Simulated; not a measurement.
# Rb2Sc2S4, PBE: a self-consistent calculation at fixed positions

Program: an electronic-structure code (development build), plane waves with its own PAW datasets. The cell is a slab in vacuum. It was generated, and needn't be a real material.

## Input

Lengths are in Å, energies in eV and positions fractional. Keys for the starting density, mixing and convergence are left out.

```yaml
crystal:
  lattice:
    - [3.721812, 0.0, 0.0]
    - [-0.135939, -7.926175, 0.0]
    - [0.0, 0.0, 22.44208399]
  atoms:
    - { symbol: Rb, position: [0.153607, 0.974819, 0.38645718] }
    - { symbol: Rb, position: [0.597357, 0.854213, 0.54326555] }
    - { symbol: Sc, position: [0.577344, 0.482121, 0.3924261] }
    - { symbol: Sc, position: [0.163747, 0.359111, 0.54218841] }
    - { symbol: S, position: [0.068386, 0.591935, 0.45290565] }
    - { symbol: S, position: [0.619184, 0.536103, 0.59900377] }
    - { symbol: S, position: [0.624637, 0.221186, 0.47086678] }
    - { symbol: S, position: [0.106168, 0.158975, 0.61354282] }
kpoints:
  mp_grid: { grid: [5, 3, 1], shift: [0.0, 0.0, 0.0] }
magnetization:
  spin_polarized: false
scf:
  occupations: { method: fermi_dirac }
hamiltonian:
  pseudopotentials: { kind: paw }
  xc: pbe
basis:
  ecutwfc: 420
efield:
  axis: 3
  dipole_correction: true
  amplitude: -0.144
```

## Result

- Free energy: -14421.3560 eV per cell, -1802.6695 eV per atom (its zero depends on the PAW datasets)
- Energy extrapolated to zero smearing: -14421.2234 eV per cell
- Valence electrons: 64
- k-points at the start of the run: 8
- Spin: not polarised

Electrons near each atom are the smooth valence density's integral over a sphere (radii in Å: Rb 1.40, Sc 1.40, S 1.32). The spheres may overlap, only waves up to 11 Å⁻¹ are summed, and the values aren't ionic charges.

| Atom | Electrons |
|---|---|
| Rb 1 | 7.46 |
| Rb 2 | 7.50 |
| Sc 3 | 9.46 |
| Sc 4 | 9.70 |
| S 5 | 5.39 |
| S 6 | 5.18 |
| S 7 | 5.31 |
| S 8 | 5.16 |

Long-wave Fourier components of the smooth valence density, as its integral over the cell times exp(-iG·r), in electrons:

| h k l | d, Å | Re | Im |
|---|---|---|---|
| 0 0 1 | 22.442 | -54.9 | -2.64 |
| 0 0 2 | 11.221 | 32.2 | 2.83 |
| 0 1 0 | 7.926 | -9.72 | -7.20 |
| 0 0 3 | 7.481 | -7.25 | 0.01 |
| 0 1 1 | 7.474 | 11.3 | 7.11 |
| 0 1 -1 | 7.474 | 6.18 | 5.46 |
| 0 1 2 | 6.474 | -9.84 | -5.46 |
| 0 1 -2 | 6.474 | -2.44 | -2.71 |
| 0 0 4 | 5.611 | -10.0 | -4.59 |
| 0 1 3 | 5.440 | 5.46 | 3.40 |
| 0 1 -3 | 5.440 | -0.33 | 0.27 |
| 0 1 4 | 4.579 | 0.20 | -1.97 |
| 0 1 -4 | 4.579 | 2.00 | 0.84 |
| 0 0 5 | 4.488 | 15.3 | 8.95 |

This state isn't known to be the ground state.
